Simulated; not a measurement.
# As2Ir2Ba, PBE: a self-consistent calculation at fixed positions

Program: an electronic-structure code (development build), plane waves with its own PAW datasets. The cell is a known structure type with other elements put in, at an estimated volume. It was generated, and needn't be a real material.

## Input

Lengths are in Å, energies in eV and positions fractional. Keys for the starting density, mixing and convergence are left out.

```yaml
crystal:
  lattice:
    - [0.0, 4.008214, 0.0]
    - [4.008214, 0.0, 0.0]
    - [2.004107, 2.004107, -6.385107]
  atoms:
    - { symbol: As, position: [0.3523, 0.3523, 0.2954] }
    - { symbol: As, position: [0.6477, 0.6477, 0.7046] }
    - { symbol: Ir, position: [0.75, 0.25, 0.5] }
    - { symbol: Ir, position: [0.25, 0.75, 0.5] }
    - { symbol: Ba, position: [0.0, 0.0, 0.0] }
kpoints:
  mp_grid: { grid: [5, 5, 3], shift: [0.0, 0.0, 0.0] }
magnetization:
  spin_polarized: false
scf:
  occupations: { method: fermi_dirac }
  lower_state_search: "off"
hamiltonian:
  pseudopotentials: { kind: paw }
  xc: pbe
basis:
  ecutwfc: 420
```

## Result

- Free energy: -39535.2682 eV per cell, -7907.0536 eV per atom (its zero depends on the PAW datasets)
- Energy extrapolated to zero smearing: -39535.2247 eV per cell
- Valence electrons: 74
- k-points at the start of the run: 24
- Spin: not polarised

Electrons near each atom are the smooth valence density's integral over a sphere (radii in Å: As 1.40, Ir 1.40, Ba 1.40). The spheres may overlap, only waves up to 11 Å⁻¹ are summed, and the values aren't ionic charges.

| Atom | Electrons |
|---|---|
| As 1 | 14.71 |
| As 2 | 14.71 |
| Ir 3 | 16.35 |
| Ir 4 | 16.35 |
| Ba 5 | 7.40 |

Long-wave Fourier components of the smooth valence density, as its integral over the cell times exp(-iG·r), in electrons:

| h k l | d, Å | Re | Im |
|---|---|---|---|
| 0 0 1 | 6.385 | -30.0 | 0.00 |
| 0 1 0 | 3.824 | -8.90 | 0.00 |
| 0 1 1 | 3.824 | -8.90 | 0.00 |
| 1 0 0 | 3.824 | -8.90 | 0.00 |
| 1 0 1 | 3.824 | -8.90 | 0.00 |
| 0 0 2 | 3.193 | 7.08 | 0.00 |
| 0 1 2 | 2.918 | 21.6 | 0.00 |
| 0 1 -1 | 2.918 | 21.6 | 0.00 |
| 1 0 2 | 2.918 | 21.6 | 0.00 |
| 1 0 -1 | 2.918 | 21.6 | 0.00 |
| 1 1 1 | 2.834 | 3.58 | 0.00 |
| 1 -1 0 | 2.834 | 3.59 | 0.00 |
| 1 1 0 | 2.591 | 14.4 | 0.00 |
| 1 1 2 | 2.591 | 14.4 | 0.00 |

This state isn't known to be the ground state.
